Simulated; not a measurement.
# H2F4, PBE: a self-consistent calculation at fixed positions

Program: an electronic-structure code (development build), plane waves with its own PAW datasets. The cell is a known structure type with other elements put in, then strained and with its atoms displaced. It was generated, and needn't be a real material.

## Input

Lengths are in Å, energies in eV and positions fractional. Keys for the starting density, mixing and convergence are left out.

```yaml
crystal:
  lattice:
    - [4.661134, 0.010047, -0.048409]
    - [0.010047, 4.618699, -0.071852]
    - [-0.027591, -0.040953, 2.552979]
  atoms:
    - { symbol: H, position: [0.001232, 0.005534, 0.986749] }
    - { symbol: H, position: [0.507735, 0.502423, 0.521469] }
    - { symbol: F, position: [0.288974, 0.303219, 0.997988] }
    - { symbol: F, position: [0.201016, 0.791917, 0.495096] }
    - { symbol: F, position: [0.688011, 0.693654, 0.009941] }
    - { symbol: F, position: [0.810456, 0.22631, 0.50401] }
kpoints:
  mp_grid: { grid: [4, 4, 7], shift: [0.0, 0.0, 0.0] }
magnetization:
  spin_polarized: false
scf:
  occupations: { method: fermi_dirac }
  lower_state_search: "off"
hamiltonian:
  pseudopotentials: { kind: paw }
  xc: pbe
basis:
  ecutwfc: 420
```

## Result

- Free energy: -3253.1776 eV per cell, -542.1963 eV per atom (its zero depends on the PAW datasets)
- Energy extrapolated to zero smearing: -3253.0241 eV per cell
- Valence electrons: 30
- k-points at the start of the run: 58
- Spin: not polarised

Electrons near each atom are the smooth valence density's integral over a sphere (radii in Å: H 0.66, F 0.96). The spheres may overlap, only waves up to 11 Å⁻¹ are summed, and the values aren't ionic charges.

| Atom | Electrons |
|---|---|
| H 1 | 0.26 |
| H 2 | 0.28 |
| F 3 | 6.41 |
| F 4 | 6.41 |
| F 5 | 6.43 |
| F 6 | 6.42 |

Long-wave Fourier components of the smooth valence density, as its integral over the cell times exp(-iG·r), in electrons:

| h k l | d, Å | Re | Im |
|---|---|---|---|
| 1 0 0 | 4.660 | 0.31 | -0.40 |
| 0 1 0 | 4.617 | -1.67 | -0.19 |
| 1 1 0 | 3.286 | 3.02 | -1.81 |
| 1 -1 0 | 3.274 | 2.40 | 0.49 |
| 0 0 1 | 2.552 | -0.02 | -0.20 |
| 2 0 0 | 2.330 | -13.6 | -0.59 |
| 0 2 0 | 2.308 | -14.5 | 0.75 |
| 0 1 -1 | 2.264 | -4.87 | 0.01 |
| 1 0 -1 | 2.258 | -5.31 | -0.19 |
| 1 0 1 | 2.219 | -5.10 | -0.04 |
| 0 1 1 | 2.204 | -3.70 | 0.09 |
| 2 1 0 | 2.083 | 10.4 | 0.57 |
| 2 -1 0 | 2.077 | -8.61 | -0.19 |
| 1 2 0 | 2.072 | 7.33 | 0.55 |

This state isn't known to be the ground state.
